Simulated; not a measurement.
# Gd2S4, r2SCAN: a self-consistent calculation at fixed positions

Program: an electronic-structure code (development build), plane waves with its own PAW datasets. The cell matches entry 4343635 of the Crystallography Open Database, at 0.992 times its volume per atom.

## Input

Lengths are in Å, energies in eV and positions fractional. Keys for the starting density, mixing and convergence are left out.

```yaml
crystal:
  lattice:
    - [0.0, 3.930399, 3.930399]
    - [3.930399, 0.0, 3.930399]
    - [3.930399, 3.930399, 0.0]
  atoms:
    - { symbol: Gd, position: [0.0, 0.0, 0.0] }
    - { symbol: Gd, position: [0.25, 0.25, 0.25] }
    - { symbol: S, position: [0.625, 0.625, 0.625] }
    - { symbol: S, position: [0.125, 0.625, 0.625] }
    - { symbol: S, position: [0.625, 0.625, 0.125] }
    - { symbol: S, position: [0.625, 0.125, 0.625] }
kpoints:
  mp_grid: { grid: [4, 4, 4], shift: [0.0, 0.0, 0.0] }
magnetization:
  spin_polarized: false
scf:
  occupations: { method: methfessel_paxton, width: 0.0135 }
hamiltonian:
  pseudopotentials: { kind: paw }
  xc: r2scan
basis:
  ecutwfc: 500
```

## Result

- Free energy: -22302.6719 eV per cell, -3717.1120 eV per atom (its zero depends on the PAW datasets)
- Energy extrapolated to zero smearing: -22302.6719 eV per cell
- Valence electrons: 60
- k-points at the start of the run: 36 (the crystal's symmetry wasn't imposed)
- Spin: not polarised

Electrons near each atom are the smooth valence density's integral over a sphere (radii in Å: Gd 1.40, S 1.32). The spheres may overlap, only waves up to 11 Å⁻¹ are summed, and the values aren't ionic charges.

| Atom | Electrons |
|---|---|
| Gd 1 | 15.83 |
| Gd 2 | 15.83 |
| S 3 | 5.22 |
| S 4 | 5.22 |
| S 5 | 5.22 |
| S 6 | 5.22 |

Long-wave Fourier components of the smooth valence density, as the integral over the cell of the density times exp(-iG·r), in electrons:

| h k l | d, Å | Re | Im |
|---|---|---|---|
| 0 0 1 | 4.538 | 7.73 | -7.73 |
| 0 1 0 | 4.538 | 7.73 | -7.73 |
| 1 0 0 | 4.538 | 7.73 | -7.73 |
| 1 1 1 | 4.538 | 7.73 | 7.73 |
| 1 -1 0 | 2.779 | 19.6 | 0.00 |
| 0 1 -1 | 2.779 | 19.6 | 0.00 |
| 1 0 -1 | 2.779 | 19.6 | 0.00 |
| 1 1 2 | 2.779 | 19.6 | 0.00 |
| 1 2 1 | 2.779 | 19.6 | 0.00 |
| 2 1 1 | 2.779 | 19.6 | 0.00 |
| 0 2 1 | 2.370 | 10.7 | 10.7 |
| 1 1 -1 | 2.370 | 10.7 | -10.7 |
| 1 2 0 | 2.370 | 10.7 | 10.7 |
| 1 -1 1 | 2.370 | 10.7 | -10.7 |

This state isn't known to be the ground state. Spin polarisation was switched off, and a magnetic state may lie much lower.
